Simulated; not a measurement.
# Mn2Pt2, PBE with spin-orbit coupling: a self-consistent calculation at fixed positions

Program: an electronic-structure code (development build), plane waves with its own PAW datasets. The cell is strained, with displaced atoms. It was generated, and needn't be a real material.

## Input

Lengths are in Å, energies in eV and positions fractional. Keys for the starting density, mixing and convergence are left out.

```yaml
crystal:
  lattice:
    - [3.898934, -0.108929, 0.000217]
    - [-0.108929, 3.988362, -0.06434]
    - [0.000209, -0.061953, 3.676122]
  atoms:
    - { symbol: Mn, position: [0.553877, 0.540741, 0.993194] }
    - { symbol: Pt, position: [0.953231, 0.507852, 0.546866] }
    - { symbol: Pt, position: [0.503049, 0.977289, 0.480778] }
    - { symbol: Mn, position: [0.981498, 0.003713, 0.960554] }
kpoints:
  mp_grid: { grid: [5, 5, 5], shift: [0.0, 0.5, 0.5] }
magnetization:
  noncollinear: true
  spin_orbit: true
scf:
  occupations: { method: fermi_dirac, width: 0.0126 }
hamiltonian:
  pseudopotentials: { kind: paw_fr }
  xc: pbe
basis:
  ecutwfc: 420
```

## Result

- Free energy: -32912.1104 eV per cell, -8228.0276 eV per atom (its zero depends on the PAW datasets)
- Energy extrapolated to zero smearing: -32912.1080 eV per cell
- Valence electrons: 66
- k-points at the start of the run: 63
- Spin: spinor wavefunctions, with every site's spin moment under 0.01 μB

Electrons near each atom are the smooth valence density's integral over a sphere (radii in Å: Mn 1.40, Pt 1.40). The spheres may overlap, only waves up to 11 Å⁻¹ are summed, and the values aren't ionic charges.

| Atom | Electrons |
|---|---|
| Mn 1 | 14.92 |
| Pt 2 | 17.23 |
| Pt 3 | 17.13 |
| Mn 4 | 14.74 |

Long-wave Fourier components of the smooth valence density, as its integral over the cell times exp(-iG·r), in electrons:

| h k l | d, Å | Re | Im |
|---|---|---|---|
| 0 1 0 | 3.982 | 0.29 | 5.34 |
| 1 0 0 | 3.894 | 0.02 | 9.42 |
| 0 0 1 | 3.675 | -1.86 | 5.52 |
| 1 -1 0 | 2.865 | 0.11 | -1.24 |
| 0 1 -1 | 2.746 | -0.22 | 2.48 |
| 1 1 0 | 2.711 | -1.44 | -8.13 |
| 1 0 -1 | 2.674 | 2.15 | -4.34 |
| 1 0 1 | 2.671 | -0.25 | 7.28 |
| 0 1 1 | 2.657 | -0.26 | -1.52 |
| 1 -1 1 | 2.285 | 31.9 | 2.92 |
| 1 -1 -1 | 2.235 | 29.7 | 0.46 |
| 1 1 -1 | 2.206 | 28.4 | -2.31 |
| 1 1 1 | 2.157 | 28.5 | -0.14 |
| 0 2 0 | 1.991 | 26.1 | -2.83 |

A later search on this cell and these settings reached a state 426 meV per atom lower, so the state above isn't the ground state.
